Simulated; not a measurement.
# PrPd2In, PBE: a self-consistent calculation at fixed positions

Program: an electronic-structure code (development build), plane waves with its own PAW datasets. The cell is a known structure type with other elements put in, then strained and with its atoms displaced. It was generated, and needn't be a real material.

## Input

Lengths are in Å, energies in eV and positions fractional. Keys for the starting density, mixing and convergence are left out.

```yaml
crystal:
  lattice:
    - [-0.014726, 3.270908, 3.416644]
    - [3.550226, -0.101209, 3.503126]
    - [3.426243, 3.233407, 0.022775]
  atoms:
    - { symbol: Pr, position: [0.499738, 0.495872, 0.50476] }
    - { symbol: Pd, position: [0.231254, 0.252071, 0.252682] }
    - { symbol: Pd, position: [0.774348, 0.73931, 0.762943] }
    - { symbol: In, position: [0.001918, 0.976597, 0.023219] }
kpoints:
  mp_grid: { grid: [5, 5, 5], shift: [0.5, 0.5, 0.5] }
magnetization:
  spin_polarized: false
scf:
  occupations: { method: fermi_dirac }
  lower_state_search: "off"
hamiltonian:
  pseudopotentials: { kind: paw }
  xc: pbe
basis:
  ecutwfc: 420
```

## Result

- Free energy: -26480.3287 eV per cell, -6620.0822 eV per atom (its zero depends on the PAW datasets)
- Energy extrapolated to zero smearing: -26480.1181 eV per cell
- Valence electrons: 62
- k-points at the start of the run: 63
- Spin: not polarised

Electrons near each atom are the smooth valence density's integral over a sphere (radii in Å: Pr 1.40, Pd 1.40, In 1.40). The spheres may overlap, only waves up to 11 Å⁻¹ are summed, and the values aren't ionic charges.

| Atom | Electrons |
|---|---|
| Pr 1 | 10.54 |
| Pd 2 | 17.31 |
| Pd 3 | 17.32 |
| In 4 | 11.54 |

Long-wave Fourier components of the smooth valence density, as the integral over the cell of the density times exp(-iG·r), in electrons:

| h k l | d, Å | Re | Im |
|---|---|---|---|
| 0 1 0 | 4.060 | 0.26 | 1.15 |
| 1 0 0 | 3.928 | 5.30 | -0.19 |
| 1 1 1 | 3.900 | -1.96 | 0.05 |
| 0 0 1 | 3.871 | 2.37 | -1.15 |
| 0 1 1 | 3.492 | -10.7 | 0.56 |
| 1 1 0 | 3.447 | -10.6 | 1.08 |
| 1 0 1 | 3.300 | -10.2 | 0.18 |
| 1 2 1 | 2.492 | 29.8 | 0.69 |
| 1 -1 0 | 2.449 | 28.9 | -1.91 |
| 1 0 -1 | 2.416 | 28.6 | 1.51 |
| 0 1 -1 | 2.405 | 28.3 | 3.37 |
| 2 1 1 | 2.363 | 27.3 | -1.16 |
| 1 1 2 | 2.352 | 27.4 | -2.63 |
| 0 2 1 | 2.139 | 3.03 | 0.71 |

This state isn't known to be the ground state. Spin polarisation was switched off, and a magnetic state may lie much lower.
